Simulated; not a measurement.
# Na4As2Ag2, PBE: a self-consistent calculation at fixed positions

Program: an electronic-structure code (development build), plane waves with its own PAW datasets. The cell is a crystal's, with a point defect. It was generated, and needn't be a real material.

## Input

Lengths are in Å, energies in eV and positions fractional. Keys for the starting density, mixing and convergence are left out.

```yaml
crystal:
  lattice:
    - [4.469293, 3.760316, -0.087662]
    - [4.428667, -3.711796, -0.120744]
    - [0.132536, -0.025127, -5.773732]
  atoms:
    - { symbol: Na, position: [0.681939, 0.964135, 0.72366] }
    - { symbol: Na, position: [0.319701, 0.02804, 0.230685] }
    - { symbol: Na, position: [0.967744, 0.682734, 0.269657] }
    - { symbol: As, position: [0.033145, 0.316228, 0.786646] }
    - { symbol: Ag, position: [0.505934, 0.502368, 0.003719] }
    - { symbol: Ag, position: [0.491452, 0.49223, 0.50437] }
    - { symbol: Na, position: [0.22127, 0.789494, 0.749345] }
    - { symbol: As, position: [0.779208, 0.219676, 0.255054] }
kpoints:
  mp_grid: { grid: [3, 3, 3], shift: [0.0, 0.0, 0.0] }
magnetization:
  spin_polarized: false
scf:
  occupations: { method: fermi_dirac }
  lower_state_search: "off"
hamiltonian:
  pseudopotentials: { kind: paw }
  xc: pbe
basis:
  ecutwfc: 420
```

## Result

- Free energy: -30838.9693 eV per cell, -3854.8712 eV per atom (its zero depends on the PAW datasets)
- Energy extrapolated to zero smearing: -30838.9251 eV per cell
- Valence electrons: 104
- k-points at the start of the run: 14
- Spin: not polarised

Electrons near each atom are the smooth valence density's integral over a sphere (radii in Å: Na 1.40, As 1.40, Ag 1.40). The spheres may overlap, only waves up to 11 Å⁻¹ are summed, and the values aren't ionic charges.

| Atom | Electrons |
|---|---|
| Na 1 | 8.25 |
| Na 2 | 8.27 |
| Na 3 | 8.25 |
| As 4 | 13.68 |
| Ag 5 | 18.05 |
| Ag 6 | 18.04 |
| Na 7 | 8.49 |
| As 8 | 13.95 |

Long-wave Fourier components of the smooth valence density, as the integral over the cell of the density times exp(-iG·r), in electrons:

| h k l | d, Å | Re | Im |
|---|---|---|---|
| 0 0 1 | 5.769 | 1.25 | -0.27 |
| 1 0 0 | 5.752 | -15.6 | 3.77 |
| 0 1 0 | 5.689 | -22.1 | -10.3 |
| 1 1 0 | 4.445 | 30.3 | -3.73 |
| 0 1 1 | 4.127 | -5.60 | -4.82 |
| 1 0 1 | 4.121 | 11.5 | 1.66 |
| 1 0 -1 | 4.027 | -7.81 | -4.95 |
| 0 1 -1 | 3.978 | 3.33 | -0.08 |
| 1 -1 0 | 3.736 | 4.50 | 5.36 |
| 1 1 1 | 3.603 | 2.65 | -13.0 |
| 1 1 -1 | 3.445 | -4.73 | -0.26 |
| 1 -1 -1 | 3.149 | 22.8 | -2.58 |
| 1 -1 1 | 3.123 | -22.6 | 4.04 |
| 0 0 2 | 2.884 | -19.6 | 1.60 |

This state isn't known to be the ground state.
